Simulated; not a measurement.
# BaSnAg2Se4, r2SCAN: a self-consistent calculation at fixed positions

Program: an electronic-structure code (development build), plane waves with its own PAW datasets. The cell matches entry 4000566 of the Crystallography Open Database, at 1.021 times its volume per atom.

## Input

Lengths are in Å, energies in eV and positions fractional. Keys for the starting density, mixing and convergence are left out.

```yaml
crystal:
  lattice:
    - [-3.582781, 3.776134, 4.198138]
    - [3.582781, -3.776134, 4.198138]
    - [3.582781, 3.776134, -4.198138]
  atoms:
    - { symbol: Ba, position: [0.0, 0.0, 0.0] }
    - { symbol: Sn, position: [0.5, 0.5, 0.0] }
    - { symbol: Ag, position: [0.69269, 0.19269, 0.5] }
    - { symbol: Ag, position: [0.30731, 0.80731, 0.5] }
    - { symbol: Se, position: [0.52386, 0.53313, 0.40103] }
    - { symbol: Se, position: [0.1321, 0.12283, 0.59897] }
    - { symbol: Se, position: [0.47614, 0.87717, 0.00927] }
    - { symbol: Se, position: [0.8679, 0.46687, 0.99073] }
kpoints:
  mp_grid: { grid: [3, 4, 4], shift: [0.0, 0.0, 0.5] }
magnetization:
  spin_polarized: false
scf:
  occupations: { method: fermi_dirac }
  lower_state_search: "off"
hamiltonian:
  pseudopotentials: { kind: paw }
  xc: r2scan
basis:
  ecutwfc: 500
```

## Result

- Free energy: -49130.4879 eV per cell, -6141.3110 eV per atom (its zero depends on the PAW datasets)
- Energy extrapolated to zero smearing: -49130.4873 eV per cell
- Valence electrons: 126
- k-points at the start of the run: 24
- Spin: not polarised

Electrons near each atom are the smooth valence density's integral over a sphere (radii in Å: Ba 1.40, Sn 1.40, Ag 1.40, Se 1.40). The spheres may overlap, only waves up to 11 Å⁻¹ are summed, and the values aren't ionic charges.

| Atom | Electrons |
|---|---|
| Ba 1 | 7.28 |
| Sn 2 | 12.30 |
| Ag 3 | 18.00 |
| Ag 4 | 18.00 |
| Se 5 | 15.09 |
| Se 6 | 15.09 |
| Se 7 | 15.09 |
| Se 8 | 15.09 |

Long-wave Fourier components of the smooth valence density, as its integral over the cell times exp(-iG·r), in electrons:

| h k l | d, Å | Re | Im |
|---|---|---|---|
| 0 1 -1 | 5.615 | -25.3 | 0.00 |
| 1 0 0 | 5.615 | -25.3 | 0.00 |
| 0 1 0 | 5.450 | -0.31 | 0.00 |
| 1 0 -1 | 5.450 | -0.31 | 0.00 |
| 0 0 1 | 5.198 | -9.89 | 0.00 |
| 1 -1 0 | 5.198 | -9.89 | 0.00 |
| 1 1 -1 | 4.198 | -36.2 | 0.00 |
| 1 -1 1 | 3.776 | 4.75 | 0.00 |
| 1 -1 -1 | 3.583 | 1.03 | 0.00 |
| 0 2 -1 | 3.266 | 30.3 | 34.6 |
| 1 1 0 | 3.266 | 30.3 | -34.6 |
| 1 1 -2 | 3.266 | 30.3 | -34.6 |
| 2 0 -1 | 3.266 | 30.3 | 34.6 |
| 0 1 -2 | 3.104 | 8.99 | 23.9 |

This state isn't known to be the ground state.
